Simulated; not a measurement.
# Nb4O5FK, r2SCAN: a self-consistent calculation at fixed positions

Program: an electronic-structure code (development build), plane waves with its own PAW datasets. The cell is disordered. It was generated, and needn't be a real material.

## Input

Lengths are in Å, energies in eV and positions fractional. Keys for the starting density, mixing and convergence are left out.

```yaml
crystal:
  lattice:
    - [5.010606, -0.050474, -1.307033]
    - [0.509165, 5.844014, -0.540491]
    - [0.073531, 0.324427, 5.145202]
  atoms:
    - { symbol: Nb, position: [0.132777, 0.310456, 0.314473] }
    - { symbol: Nb, position: [0.830538, 0.655781, 0.589091] }
    - { symbol: O, position: [0.453409, 0.952273, 0.344526] }
    - { symbol: Nb, position: [0.387, 0.539808, 0.788573] }
    - { symbol: Nb, position: [0.095967, 0.768105, 0.131672] }
    - { symbol: F, position: [0.481309, 0.522839, 0.312774] }
    - { symbol: O, position: [0.136557, 0.9699, 0.508408] }
    - { symbol: O, position: [0.474002, 0.881015, 0.660094] }
    - { symbol: O, position: [0.696204, 0.65247, 0.141358] }
    - { symbol: O, position: [0.308661, 0.105311, 0.770397] }
    - { symbol: K, position: [0.819703, 0.160573, 0.755549] }
kpoints:
  mp_grid: { grid: [4, 3, 4], shift: [0.0, 0.5, 0.0] }
magnetization:
  spin_polarized: false
scf:
  occupations: { method: fermi_dirac, width: 0.0445 }
  lower_state_search: "off"
hamiltonian:
  pseudopotentials: { kind: paw }
  xc: r2scan
basis:
  ecutwfc: 500
```

## Result

- Free energy: -23431.0608 eV per cell, -2130.0964 eV per atom (its zero depends on the PAW datasets)
- Energy extrapolated to zero smearing: -23431.0333 eV per cell
- Valence electrons: 98
- k-points at the start of the run: 26
- Spin: not polarised

Electrons near each atom are the smooth valence density's integral over a sphere (radii in Å: Nb 1.40, O 0.95, F 0.96, K 1.40). The spheres may overlap, only waves up to 11 Å⁻¹ are summed, and the values aren't ionic charges.

| Atom | Electrons |
|---|---|
| Nb 1 | 11.16 |
| Nb 2 | 11.30 |
| O 3 | 5.54 |
| Nb 4 | 11.28 |
| Nb 5 | 11.31 |
| F 6 | 6.78 |
| O 7 | 5.66 |
| O 8 | 5.64 |
| O 9 | 5.62 |
| O 10 | 5.52 |
| K 11 | 8.10 |

Long-wave Fourier components of the smooth valence density, as the integral over the cell of the density times exp(-iG·r), in electrons:

| h k l | d, Å | Re | Im |
|---|---|---|---|
| 0 1 0 | 5.863 | -5.64 | 14.5 |
| 1 0 0 | 5.007 | -1.60 | -11.6 |
| 0 0 1 | 5.007 | -12.6 | 1.22 |
| 1 0 -1 | 4.054 | 6.79 | 6.28 |
| 1 1 0 | 3.996 | -1.88 | -9.07 |
| 0 1 -1 | 3.817 | -8.03 | -4.15 |
| 0 1 1 | 3.798 | -0.62 | 7.36 |
| 1 -1 0 | 3.643 | 9.97 | -1.32 |
| 1 1 -1 | 3.466 | 11.8 | 4.89 |
| 1 -1 -1 | 3.217 | 0.51 | 4.60 |
| 1 0 1 | 3.183 | -4.23 | -5.13 |
| 0 2 0 | 2.932 | 2.79 | -9.43 |
| 1 1 1 | 2.866 | 6.63 | 12.3 |
| 1 -1 1 | 2.734 | -4.13 | -3.19 |

This state isn't known to be the ground state.
